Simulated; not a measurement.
# Pb2W2O8, a composed functional: a self-consistent calculation at fixed positions

Program: an electronic-structure code (development build), plane waves with its own PAW datasets. The cell is disordered. It was generated, and needn't be a real material.

## Input

Lengths are in Å, energies in eV and positions fractional. Keys for the starting density, mixing and convergence are left out.

```yaml
crystal:
  lattice:
    - [5.167127, 1.139869, 0.218381]
    - [-0.852383, 5.428107, -0.776318]
    - [0.753828, 1.229265, 6.128711]
  atoms:
    - { symbol: Pb, position: [0.608268, 0.423357, 0.067136] }
    - { symbol: Pb, position: [0.484281, 0.146232, 0.704668] }
    - { symbol: W, position: [0.878781, 0.955031, 0.234856] }
    - { symbol: W, position: [0.337308, 0.721928, 0.455514] }
    - { symbol: O, position: [0.020231, 0.209501, 0.885754] }
    - { symbol: O, position: [0.185796, 0.508489, 0.819913] }
    - { symbol: O, position: [0.371524, 0.035327, 0.109456] }
    - { symbol: O, position: [0.169052, 0.203494, 0.435858] }
    - { symbol: O, position: [0.126321, 0.367464, 0.129911] }
    - { symbol: O, position: [0.818832, 0.857983, 0.823555] }
    - { symbol: O, position: [0.93098, 0.514398, 0.391034] }
    - { symbol: O, position: [0.859074, 0.417007, 0.691559] }
kpoints:
  mp_grid: { grid: [4, 3, 3], shift: [0.5, 0.0, 0.0] }
magnetization:
  spin_polarized: false
scf:
  occupations: { method: fermi_dirac, width: 0.0249 }
  lower_state_search: "off"
hamiltonian:
  pseudopotentials: { kind: paw }
  xc: { exchange: pbe, correlation: lda }
basis:
  ecutwfc: 420
```

## Result

- Free energy: -49517.6810 eV per cell, -4126.4734 eV per atom (its zero depends on the PAW datasets)
- Energy extrapolated to zero smearing: -49517.6672 eV per cell
- Valence electrons: 104
- k-points at the start of the run: 18
- Spin: not polarised

Electrons near each atom are the smooth valence density's integral over a sphere (radii in Å: Pb 1.40, W 1.40, O 0.95). The spheres may overlap, only waves up to 11 Å⁻¹ are summed, and the values aren't ionic charges.

| Atom | Electrons |
|---|---|
| Pb 1 | 11.88 |
| Pb 2 | 11.87 |
| W 3 | 11.66 |
| W 4 | 11.73 |
| O 5 | 5.37 |
| O 6 | 5.37 |
| O 7 | 5.41 |
| O 8 | 5.34 |
| O 9 | 5.34 |
| O 10 | 5.34 |
| O 11 | 5.32 |
| O 12 | 5.34 |

Long-wave Fourier components of the smooth valence density, as the integral over the cell of the density times exp(-iG·r), in electrons:

| h k l | d, Å | Re | Im |
|---|---|---|---|
| 0 0 1 | 6.168 | 3.05 | -2.68 |
| 0 1 0 | 5.539 | -1.82 | -13.3 |
| 1 0 0 | 5.184 | 3.61 | -2.75 |
| 1 0 1 | 4.422 | -1.22 | 3.96 |
| 0 1 1 | 4.176 | 6.31 | -13.4 |
| 0 1 -1 | 4.069 | -8.41 | -8.14 |
| 1 1 0 | 3.880 | -5.69 | 0.61 |
| 1 -1 0 | 3.696 | -1.81 | 1.62 |
| 1 0 -1 | 3.631 | 0.66 | 13.3 |
| 1 1 1 | 3.562 | -3.50 | -4.44 |
| 1 -1 1 | 3.358 | 14.4 | -12.2 |
| 0 0 2 | 3.084 | -6.24 | -0.05 |
| 1 1 -1 | 3.063 | 6.17 | 11.8 |
| 1 -1 -1 | 3.011 | 8.77 | 6.34 |

This state isn't known to be the ground state.
